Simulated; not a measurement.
# Ag6Sb2, HSE06: a self-consistent calculation at fixed positions

Program: an electronic-structure code (development build), plane waves with its own PAW datasets. The cell is a known structure type with other elements put in, at an estimated volume, with no exact symmetry. It was generated, and needn't be a real material.

## Input

Lengths are in Å, energies in eV and positions fractional. Keys for the starting density, mixing and convergence are left out.

```yaml
crystal:
  lattice:
    - [6.05791868, 0.03680694, -0.02135435]
    - [0.02980259, 4.88035004, -0.0102536]
    - [-0.01868064, -0.01107853, 5.27333604]
  atoms:
    - { symbol: Ag, position: [0.258633, 0.005662, 0.836962] }
    - { symbol: Ag, position: [0.757686, 0.000243, 0.841913] }
    - { symbol: Ag, position: [0.755008, 0.493203, 0.171249] }
    - { symbol: Ag, position: [0.249778, 0.50763, 0.155993] }
    - { symbol: Sb, position: [0.991891, 0.017279, 0.321605] }
    - { symbol: Sb, position: [0.49875, 0.492432, 0.663887] }
    - { symbol: Ag, position: [0.998913, 0.497807, 0.674537] }
    - { symbol: Ag, position: [0.500563, 0.003877, 0.322787] }
kpoints:
  mp_grid: { grid: [2, 3, 2], shift: [0, 0, 0] }
magnetization:
  spin_polarized: false
scf:
  occupations: { method: cold, width: 0.1627 }
hamiltonian:
  pseudopotentials: { kind: paw }
  xc: hse06
basis:
  ecutwfc: 420
```

## Result

The hybrid ran on the mesh above. Its free energy and density were then corrected to a 3×4×4 mesh, by adding the change that a PBE run showed between the two meshes.

- Free energy: -58540.2297 eV per cell, -7317.5287 eV per atom (its zero depends on the PAW datasets)
- Valence electrons: 144
- k-points at the start of the run: 8
- Spin: not polarised

Electrons near each atom are the smooth valence density's integral over a sphere (radii in Å: Ag 1.40, Sb 1.40). The spheres may overlap, only waves up to 11 Å⁻¹ are summed, and the values aren't ionic charges.

| Atom | Electrons |
|---|---|
| Ag 1 | 18.05 |
| Ag 2 | 18.06 |
| Ag 3 | 18.07 |
| Ag 4 | 18.05 |
| Sb 5 | 13.09 |
| Sb 6 | 13.07 |
| Ag 7 | 18.04 |
| Ag 8 | 18.04 |

Long-wave Fourier components of the smooth valence density, as its integral over the cell times exp(-iG·r), in electrons:

| h k l | d, Å | Re | Im |
|---|---|---|---|
| 1 0 0 | 6.058 | 0.44 | 0.73 |
| 0 0 1 | 5.273 | 8.06 | -0.96 |
| 0 1 0 | 4.880 | -0.04 | -2.99 |
| 1 0 -1 | 3.991 | -0.64 | -8.22 |
| 1 0 1 | 3.963 | 2.35 | 6.02 |
| 1 1 0 | 3.823 | -7.91 | 0.11 |
| 1 -1 0 | 3.778 | -9.65 | 1.05 |
| 0 1 -1 | 3.589 | 1.77 | -4.33 |
| 0 1 1 | 3.574 | 1.30 | 5.88 |
| 1 1 -1 | 3.107 | 3.94 | 2.74 |
| 1 1 1 | 3.084 | 2.33 | -0.03 |
| 1 -1 -1 | 3.073 | 1.52 | -0.43 |
| 1 -1 1 | 3.069 | 3.28 | 2.51 |
| 2 0 0 | 3.029 | -7.49 | 4.51 |

This state isn't known to be the ground state.
